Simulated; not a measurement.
# ReC4H12, a composed functional: a self-consistent calculation at fixed positions

Program: an electronic-structure code (development build), plane waves with its own PAW datasets. The system is an isolated atom, molecule or cluster in a periodic box.

## Input

Lengths are in Å, energies in eV and positions fractional. Keys for the starting density, mixing and convergence are left out.

```yaml
crystal:
  lattice:
    - [14.523714, 0.0, 0.0]
    - [0.0, 14.414459, 0.0]
    - [0.0, 0.0, 14.679254]
  atoms:
    - { symbol: Re, position: [0.477542501, 0.510286312, 0.509867515], spin: 2 }
    - { symbol: C, position: [0.397965089, 0.584264641, 0.60481703] }
    - { symbol: H, position: [0.439097841, 0.59822104, 0.665521808] }
    - { symbol: H, position: [0.376727985, 0.649916055, 0.579331072] }
    - { symbol: H, position: [0.33806025, 0.541991288, 0.62396165] }
    - { symbol: C, position: [0.484103147, 0.591173961, 0.388824526] }
    - { symbol: H, position: [0.517600712, 0.659377423, 0.400695033] }
    - { symbol: H, position: [0.526371678, 0.556618169, 0.334478192] }
    - { symbol: H, position: [0.416049204, 0.604048072, 0.360923753] }
    - { symbol: C, position: [0.412809993, 0.381947592, 0.480268541] }
    - { symbol: H, position: [0.412391497, 0.340622577, 0.543231258] }
    - { symbol: H, position: [0.346216568, 0.391647353, 0.454591874] }
    - { symbol: H, position: [0.456323868, 0.345972824, 0.431757896] }
    - { symbol: C, position: [0.608192171, 0.491656863, 0.559414965] }
    - { symbol: H, position: [0.61570142, 0.52128942, 0.625871663] }
    - { symbol: H, position: [0.624776933, 0.417165658, 0.562665082] }
    - { symbol: H, position: [0.66193975, 0.523087017, 0.51518235] }
kpoints:
  mp_grid: { grid: [1, 1, 1], shift: [0.0, 0.0, 0.0] }
magnetization:
  spin_polarized: true
scf:
  occupations: { method: gaussian, width: 0.1534 }
hamiltonian:
  pseudopotentials: { kind: paw }
  xc: { exchange: r2scan, correlation: pbe }
basis:
  ecutwfc: 500
```

## Result

- Free energy: -12076.3136 eV per cell, -710.3714 eV per atom (its zero depends on the PAW datasets)
- Energy extrapolated to zero smearing: -12076.3136 eV per cell
- Valence electrons: 43
- k-points at the start of the run: 1
- Spin: collinear
- Total spin moment of the cell: about 1.0 μB

Electrons near each atom are the smooth valence density's integral over a sphere (radii in Å: Re 1.40, C 1.06, H 0.66). The spheres may overlap, only waves up to 11 Å⁻¹ are summed, and the values aren't ionic charges. The spin moments are the program's own, from other spheres that don't overlap.

| Atom | Electrons | Spin moment, μB |
|---|---|---|
| Re 1 | 13.82 | 0.54 |
| C 2 | 4.51 | -0.01 |
| H 3 | 0.88 | 0.00 |
| H 4 | 0.91 | 0.00 |
| H 5 | 0.86 | 0.01 |
| C 6 | 4.41 | -0.01 |
| H 7 | 0.86 | 0.00 |
| H 8 | 0.84 | 0.00 |
| H 9 | 0.88 | 0.01 |
| C 10 | 4.51 | -0.01 |
| H 11 | 0.87 | 0.00 |
| H 12 | 0.93 | 0.00 |
| H 13 | 0.88 | 0.01 |
| C 14 | 4.52 | -0.01 |
| H 15 | 0.90 | 0.00 |
| H 16 | 0.86 | 0.00 |
| H 17 | 0.85 | 0.01 |

Long-wave Fourier components of the smooth valence density, as its integral over the cell times exp(-iG·r), in electrons:

| h k l | d, Å | Re | Im |
|---|---|---|---|
| 0 0 1 | 14.679 | -37.5 | 2.30 |
| 1 0 0 | 14.524 | -37.0 | -5.90 |
| 0 1 0 | 14.415 | -37.2 | 3.12 |
| 1 0 1 | 10.324 | 32.6 | 4.05 |
| 1 0 -1 | 10.324 | 32.2 | 5.82 |
| 0 1 1 | 10.285 | 32.4 | -3.92 |
| 0 1 -1 | 10.285 | 32.7 | 1.27 |
| 1 1 0 | 10.231 | 32.5 | 0.95 |
| 1 -1 0 | 10.231 | 31.7 | 7.07 |
| 1 1 1 | 8.393 | -28.4 | 0.92 |
| 1 1 -1 | 8.393 | -27.8 | -4.57 |
| 1 -1 1 | 8.393 | -28.1 | -4.89 |
| 1 -1 -1 | 8.393 | -28.6 | -4.64 |
| 0 0 2 | 7.340 | 24.6 | -4.15 |

This state isn't known to be the ground state.
